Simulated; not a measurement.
# Mn3Rh6Sn3, a composed functional: a self-consistent calculation at fixed positions

Program: an electronic-structure code (development build), plane waves with its own PAW datasets. The cell is a slab in vacuum. It was generated, and needn't be a real material.

## Input

Lengths are in Å, energies in eV and positions fractional. Keys for the starting density, mixing and convergence are left out.

```yaml
crystal:
  lattice:
    - [4.416833, 0.0, 0.0]
    - [-2.259145, -3.80866, 0.0]
    - [0.0, 0.0, 21.983674]
  atoms:
    - { symbol: Mn, position: [0.04111, 0.968443, 0.0203], spin: 4.5 }
    - { symbol: Mn, position: [0.392623, 0.6374, 0.185854], spin: 4.5 }
    - { symbol: Mn, position: [0.721027, 0.306438, 0.348505], spin: 4.5 }
    - { symbol: Rh, position: [0.373432, 0.640272, 0.06102], spin: 1.0 }
    - { symbol: Rh, position: [0.702431, 0.288399, 0.224513], spin: 1.0 }
    - { symbol: Rh, position: [0.05138, 0.961425, 0.394237], spin: 1.0 }
    - { symbol: Rh, position: [0.041205, 0.960957, 0.147297], spin: 1.0 }
    - { symbol: Rh, position: [0.385788, 0.619052, 0.309423], spin: 1.0 }
    - { symbol: Rh, position: [0.710744, 0.293296, 0.474326], spin: 1.0 }
    - { symbol: Sn, position: [0.693702, 0.286567, 0.103203] }
    - { symbol: Sn, position: [0.032956, 0.961053, 0.269022] }
    - { symbol: Sn, position: [0.383605, 0.626499, 0.434736] }
kpoints:
  mp_grid: { grid: [5, 5, 1], shift: [0.0, 0.0, 0.0] }
magnetization:
  spin_polarized: true
scf:
  occupations: { method: fermi_dirac }
hamiltonian:
  pseudopotentials: { kind: paw }
  xc: { exchange: rpbe, correlation: lda }
basis:
  ecutwfc: 420
```

## Result

- Free energy: -68824.6446 eV per cell, -5735.3870 eV per atom (its zero depends on the PAW datasets)
- Energy extrapolated to zero smearing: -68824.5301 eV per cell
- Valence electrons: 189
- k-points at the start of the run: 13
- Spin: collinear
- Total spin moment of the cell: about 13.3 μB

Electrons near each atom are the smooth valence density's integral over a sphere (radii in Å: Mn 1.40, Rh 1.40, Sn 1.40). The spheres may overlap, only waves up to 11 Å⁻¹ are summed, and the values aren't ionic charges. The spin moments are the program's own, from other spheres that don't overlap.

| Atom | Electrons | Spin moment, μB |
|---|---|---|
| Mn 1 | 13.97 | 4.02 |
| Mn 2 | 14.40 | 3.68 |
| Mn 3 | 14.33 | 3.75 |
| Rh 4 | 16.32 | 0.17 |
| Rh 5 | 16.44 | 0.30 |
| Rh 6 | 16.33 | 0.26 |
| Rh 7 | 16.42 | 0.28 |
| Rh 8 | 16.44 | 0.32 |
| Rh 9 | 16.12 | 0.20 |
| Sn 10 | 12.50 | -0.02 |
| Sn 11 | 12.55 | -0.01 |
| Sn 12 | 12.46 | -0.01 |

Long-wave Fourier components of the smooth valence density, as its integral over the cell times exp(-iG·r), in electrons:

| h k l | d, Å | Re | Im |
|---|---|---|---|
| 0 0 1 | 21.984 | 1.04 | -120 |
| 0 0 2 | 10.992 | -1.84 | -0.41 |
| 0 0 3 | 7.328 | 0.06 | -36.7 |
| 0 0 4 | 5.496 | -0.12 | 1.72 |
| 0 0 5 | 4.397 | 4.00 | -18.9 |
| 1 -1 0 | 3.843 | 1.78 | 0.27 |
| 0 1 0 | 3.809 | 0.92 | 0.12 |
| 1 0 0 | 3.799 | -2.14 | 1.55 |
| 1 -1 1 | 3.786 | 15.6 | 3.14 |
| 1 -1 -1 | 3.786 | 12.4 | 5.43 |
| 0 1 1 | 3.753 | 11.2 | 14.7 |
| 0 1 -1 | 3.753 | 9.60 | 12.0 |
| 1 0 1 | 3.743 | 8.04 | -9.93 |
| 1 0 -1 | 3.743 | 6.17 | -16.7 |

This state isn't known to be the ground state.
